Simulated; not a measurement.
# SBeO4, a composed functional: a self-consistent calculation at fixed positions

Program: an electronic-structure code (development build), plane waves with its own PAW datasets. The cell is a known structure type with other elements put in, at an estimated volume, with no exact symmetry. It was generated, and needn't be a real material.

## Input

Lengths are in Å, energies in eV and positions fractional. Keys for the starting density, mixing and convergence are left out.

```yaml
crystal:
  lattice:
    - [0.11523948, 4.64978686, -0.00308656]
    - [4.52446625, 0.11523948, 0.04032053]
    - [2.28887153, 2.38488497, -3.46331716]
  atoms:
    - { symbol: S, position: [0.026234, 0.998008, 0.963587] }
    - { symbol: Be, position: [0.730009, 0.238804, 0.534555] }
    - { symbol: O, position: [0.399876, 0.989083, 0.778361] }
    - { symbol: O, position: [0.969564, 0.115721, 0.268788] }
    - { symbol: O, position: [0.875393, 0.261218, 0.734415] }
    - { symbol: O, position: [0.729082, 0.602023, 0.297478] }
kpoints:
  mp_grid: { grid: [5, 5, 5], shift: [0.5, 0.0, 0.0] }
magnetization:
  spin_polarized: false
scf:
  occupations: { method: fermi_dirac }
  lower_state_search: "off"
hamiltonian:
  pseudopotentials: { kind: paw }
  xc: { exchange: { rpbe: 0.18, b88: 0.82 }, correlation: pbe }
basis:
  ecutwfc: 420
```

## Result

- Free energy: -3271.2651 eV per cell, -545.2109 eV per atom (its zero depends on the PAW datasets)
- Energy extrapolated to zero smearing: -3271.2651 eV per cell
- Valence electrons: 32
- k-points at the start of the run: 63
- Spin: not polarised

Electrons near each atom are the smooth valence density's integral over a sphere (radii in Å: S 1.32, Be 1.31, O 0.95). The spheres may overlap, only waves up to 11 Å⁻¹ are summed, and the values aren't ionic charges.

| Atom | Electrons |
|---|---|
| S 1 | 7.78 |
| Be 2 | 6.93 |
| O 3 | 5.99 |
| O 4 | 5.81 |
| O 5 | 5.86 |
| O 6 | 5.78 |

Long-wave Fourier components of the smooth valence density, as the integral over the cell of the density times exp(-iG·r), in electrons:

| h k l | d, Å | Re | Im |
|---|---|---|---|
| 1 0 1 | 3.868 | 6.69 | -7.87 |
| 1 0 0 | 3.861 | 6.80 | 6.90 |
| 0 1 0 | 3.822 | 7.49 | -5.77 |
| 0 1 1 | 3.760 | 8.81 | 6.13 |
| 0 0 1 | 3.482 | 0.40 | 0.72 |
| 1 1 1 | 3.324 | 1.33 | -0.85 |
| 1 -1 0 | 3.161 | 0.44 | 0.54 |
| 1 1 0 | 2.418 | 2.58 | -10.7 |
| 1 1 2 | 2.390 | 2.72 | 8.22 |
| 1 -1 1 | 2.357 | 0.17 | -10.7 |
| 1 -1 -1 | 2.324 | 0.20 | 9.77 |
| 2 0 1 | 2.323 | -4.29 | 1.39 |
| 0 2 1 | 2.260 | -5.56 | 0.32 |
| 0 1 -1 | 2.080 | -0.85 | -3.12 |

This state isn't known to be the ground state.
